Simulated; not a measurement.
# Cs2AlF6, r2SCAN: a self-consistent calculation at fixed positions

Program: an electronic-structure code (development build), plane waves with its own PAW datasets. The cell is a crystal's, with a point defect. It was generated, and needn't be a real material.

## Input

Lengths are in Å, energies in eV and positions fractional. Keys for the starting density, mixing and convergence are left out.

```yaml
crystal:
  lattice:
    - [-0.029167, 4.605516, 4.621793]
    - [4.600659, -0.033737, 4.626363]
    - [4.651048, 4.660475, -0.084126]
  atoms:
    - { symbol: Cs, position: [0.783298, 0.748956, 0.734677] }
    - { symbol: Cs, position: [0.961972, 0.040121, 0.972002] }
    - { symbol: Al, position: [0.474804, 0.505199, 0.522326] }
    - { symbol: F, position: [0.296943, 0.716789, 0.677811] }
    - { symbol: F, position: [0.716881, 0.288575, 0.675189] }
    - { symbol: F, position: [0.712915, 0.277416, 0.306474] }
    - { symbol: F, position: [0.286766, 0.698501, 0.303068] }
    - { symbol: F, position: [0.692597, 0.679451, 0.318016] }
    - { symbol: F, position: [0.296639, 0.330061, 0.68376] }
kpoints:
  mp_grid: { grid: [4, 4, 4], shift: [0.5, 0.0, 0.0] }
magnetization:
  spin_polarized: false
scf:
  occupations: { method: fermi_dirac }
  lower_state_search: "off"
hamiltonian:
  pseudopotentials: { kind: paw }
  xc: r2scan
basis:
  ecutwfc: 500
```

## Result

- Free energy: -16779.8734 eV per cell, -1864.4304 eV per atom (its zero depends on the PAW datasets)
- Energy extrapolated to zero smearing: -16779.7320 eV per cell
- Valence electrons: 63
- k-points at the start of the run: 32
- Spin: not polarised

Electrons near each atom are the smooth valence density's integral over a sphere (radii in Å: Cs 1.40, Al 1.40, F 0.96). The spheres may overlap, only waves up to 11 Å⁻¹ are summed, and the values aren't ionic charges.

| Atom | Electrons |
|---|---|
| Cs 1 | 6.68 |
| Cs 2 | 6.73 |
| Al 3 | 4.80 |
| F 4 | 6.77 |
| F 5 | 6.72 |
| F 6 | 6.63 |
| F 7 | 6.67 |
| F 8 | 6.69 |
| F 9 | 6.80 |

Long-wave Fourier components of the smooth valence density, as its integral over the cell times exp(-iG·r), in electrons:

| h k l | d, Å | Re | Im |
|---|---|---|---|
| 0 0 1 | 5.444 | -11.8 | 6.81 |
| 0 1 0 | 5.367 | -7.82 | 4.57 |
| 1 0 0 | 5.360 | -4.81 | 7.04 |
| 1 1 1 | 5.315 | -9.64 | -5.54 |
| 1 1 0 | 4.665 | 18.1 | 1.36 |
| 1 0 1 | 4.649 | 15.9 | 2.85 |
| 0 1 1 | 4.640 | 16.2 | -0.98 |
| 0 1 -1 | 3.325 | 2.53 | -1.64 |
| 1 0 -1 | 3.318 | 1.38 | -1.10 |
| 1 1 2 | 3.291 | 2.06 | -1.24 |
| 1 -1 0 | 3.277 | -1.93 | 2.84 |
| 2 1 1 | 3.262 | 0.07 | -0.65 |
| 1 2 1 | 3.262 | 1.31 | 0.59 |
| 1 1 -1 | 2.840 | 3.54 | 2.48 |

This state isn't known to be the ground state.
